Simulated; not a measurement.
# Ga4Ni2Y2, LDA with spin-orbit coupling: a self-consistent calculation at fixed positions

Program: an electronic-structure code (development build), plane waves with its own PAW datasets. The cell is strained, with displaced atoms. It was generated, and needn't be a real material.

## Input

Lengths are in Å, energies in eV and positions fractional. Keys for the starting density, mixing and convergence are left out.

```yaml
crystal:
  lattice:
    - [3.970464, 0.090205, 0.091263]
    - [1.875505, -5.011716, -0.020682]
    - [-0.14625, -0.087361, -6.654758]
  atoms:
    - { symbol: Ga, position: [0.310219, 0.298752, 0.957785] }
    - { symbol: Ga, position: [0.652152, 0.719585, 0.425625] }
    - { symbol: Ga, position: [0.652433, 0.690062, 0.050022] }
    - { symbol: Ga, position: [0.358425, 0.286995, 0.544805] }
    - { symbol: Ni, position: [0.790195, 0.413428, 0.742926], spin: 2, spin_axis: [-0.02197, -0.01312, -0.99967] }
    - { symbol: Ni, position: [0.205205, 0.604798, 0.243813], spin: 2, spin_axis: [-0.02197, -0.01312, -0.99967] }
    - { symbol: "Y", position: [0.063153, 0.84786, 0.748222] }
    - { symbol: "Y", position: [0.906031, 0.161035, 0.240561] }
kpoints:
  mp_grid: { grid: [5, 4, 3], shift: [0.5, 0.0, 0.5] }
magnetization:
  noncollinear: true
  spin_orbit: true
scf:
  occupations: { method: gaussian, width: 0.0535 }
hamiltonian:
  pseudopotentials: { kind: paw_fr }
  xc: lda
basis:
  ecutwfc: 420
```

## Result

- Free energy: -33873.3634 eV per cell, -4234.1704 eV per atom (its zero depends on the PAW datasets)
- Energy extrapolated to zero smearing: -33873.3614 eV per cell
- Valence electrons: 110
- k-points at the start of the run: 60
- Spin: spinor wavefunctions, with every site's spin moment under 0.01 μB

Electrons near each atom are the smooth valence density's integral over a sphere (radii in Å: Ga 1.40, Ni 1.38, Y 1.40). The spheres may overlap, only waves up to 11 Å⁻¹ are summed, and the values aren't ionic charges.

| Atom | Electrons |
|---|---|
| Ga 1 | 12.30 |
| Ga 2 | 12.33 |
| Ga 3 | 12.38 |
| Ga 4 | 12.24 |
| Ni 5 | 17.88 |
| Ni 6 | 18.00 |
| Y 7 | 8.96 |
| Y 8 | 9.00 |

Long-wave Fourier components of the smooth valence density, as its integral over the cell times exp(-iG·r), in electrons:

| h k l | d, Å | Re | Im |
|---|---|---|---|
| 0 0 1 | 6.648 | 1.10 | -2.62 |
| 0 1 0 | 5.052 | -29.9 | 1.10 |
| 0 1 1 | 4.071 | 16.4 | 0.46 |
| 0 1 -1 | 3.975 | -21.0 | 0.62 |
| 1 0 0 | 3.747 | -2.40 | 0.53 |
| 1 1 0 | 3.637 | -5.35 | -0.97 |
| 1 0 -1 | 3.337 | 14.0 | -3.67 |
| 0 0 2 | 3.324 | -10.3 | -1.40 |
| 1 1 -1 | 3.234 | -12.5 | -1.43 |
| 1 0 1 | 3.195 | -9.46 | -0.21 |
| 1 1 1 | 3.149 | 11.8 | -2.39 |
| 0 1 2 | 2.809 | 5.93 | -2.08 |
| 0 1 -2 | 2.746 | 11.6 | -5.52 |
| 1 -1 0 | 2.624 | 13.3 | -0.09 |

This state isn't known to be the ground state.
